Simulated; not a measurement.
# La4Ni2O8, PBE +U: a self-consistent calculation at fixed positions

Program: an electronic-structure code (development build), plane waves with its own PAW datasets. The cell matches entry 1006045 of the Crystallography Open Database, at 1.004 times its volume per atom.

## Input

Lengths are in Å, energies in eV and positions fractional. Keys for the starting density, mixing and convergence are left out.

```yaml
crystal:
  lattice:
    - [-2.72892661, 0.0, 6.26502945]
    - [0.0, -5.53556647, 0.0]
    - [2.72892661, 0.0, 6.26502945]
  atoms:
    - { symbol: La, position: [0.3634, 0.0099, 0.3634] }
    - { symbol: La, position: [0.8634, 0.4901, 0.8634] }
    - { symbol: La, position: [0.6366, 0.9901, 0.6366] }
    - { symbol: La, position: [0.1366, 0.5099, 0.1366] }
    - { symbol: Ni, position: [0.0, 0.0, 0.0] }
    - { symbol: Ni, position: [0.5, 0.5, 0.5] }
    - { symbol: O, position: [0.7405, 0.75, 0.2405] }
    - { symbol: O, position: [0.7595, 0.25, 0.2595] }
    - { symbol: O, position: [0.2595, 0.25, 0.7595] }
    - { symbol: O, position: [0.2405, 0.75, 0.7405] }
    - { symbol: O, position: [0.1778, 0.9603, 0.1778] }
    - { symbol: O, position: [0.6778, 0.5397, 0.6778] }
    - { symbol: O, position: [0.8222, 0.0397, 0.8222] }
    - { symbol: O, position: [0.3222, 0.4603, 0.3222] }
  symmetry: { detect: false, time_reversal: true }
kpoints:
  mp_grid: { grid: [4, 3, 4], shift: [0.5, 0.0, 0.5] }
magnetization:
  spin_polarized: true
scf:
  occupations: { method: fermi_dirac }
  lower_state_search: "off"
hamiltonian:
  pseudopotentials: { kind: paw }
  xc: pbe
  hubbard:
    projectors: all-electron-ortho-atomic
    sites: [{ species: Ni, l: d, u_eff: 2.5 }]
basis:
  ecutwfc: 420
```

## Result

- Free energy: -41234.5543 eV per cell, -2945.3253 eV per atom (its zero depends on the PAW datasets)
- Energy extrapolated to zero smearing: -41234.5543 eV per cell
- Valence electrons: 128
- k-points at the start of the run: 24
- Spin: collinear
- Total spin moment of the cell: about 0.0 μB

Electrons near each atom are the smooth valence density's integral over a sphere (radii in Å: La 1.40, Ni 1.38, O 0.95). The spheres may overlap, only waves up to 11 Å⁻¹ are summed, and the values aren't ionic charges. The spin moments are the program's own, from other spheres that don't overlap.

| Atom | Electrons | Spin moment, μB |
|---|---|---|
| La 1 | 8.24 | 0.00 |
| La 2 | 8.24 | 0.00 |
| La 3 | 8.24 | 0.00 |
| La 4 | 8.24 | 0.00 |
| Ni 5 | 18.16 | -1.47 |
| Ni 6 | 18.16 | 1.47 |
| O 7 | 5.74 | 0.00 |
| O 8 | 5.74 | 0.00 |
| O 9 | 5.74 | 0.00 |
| O 10 | 5.74 | 0.00 |
| O 11 | 5.63 | -0.06 |
| O 12 | 5.63 | 0.06 |
| O 13 | 5.63 | -0.06 |
| O 14 | 5.63 | 0.06 |

Long-wave Fourier components of the smooth valence density, as its integral over the cell times exp(-iG·r), in electrons:

| h k l | d, Å | Re | Im |
|---|---|---|---|
| 1 0 1 | 6.265 | 37.0 | 0.00 |
| 1 1 1 | 4.148 | 3.16 | 0.00 |
| 1 -1 1 | 4.148 | -3.16 | 0.00 |
| 0 1 1 | 3.712 | 23.7 | 0.00 |
| 0 1 -1 | 3.712 | 23.7 | 0.00 |
| 1 1 0 | 3.712 | 23.7 | 0.00 |
| 1 -1 0 | 3.712 | 23.7 | 0.00 |
| 2 0 2 | 3.132 | 24.6 | 0.00 |
| 1 1 2 | 2.845 | 22.1 | 0.00 |
| 1 -1 2 | 2.845 | 22.1 | 0.00 |
| 2 1 1 | 2.845 | 22.1 | 0.00 |
| 2 -1 1 | 2.845 | 22.1 | 0.00 |
| 0 2 0 | 2.768 | 37.9 | 0.00 |
| 1 0 -1 | 2.729 | 39.5 | 0.00 |

This state isn't known to be the ground state.
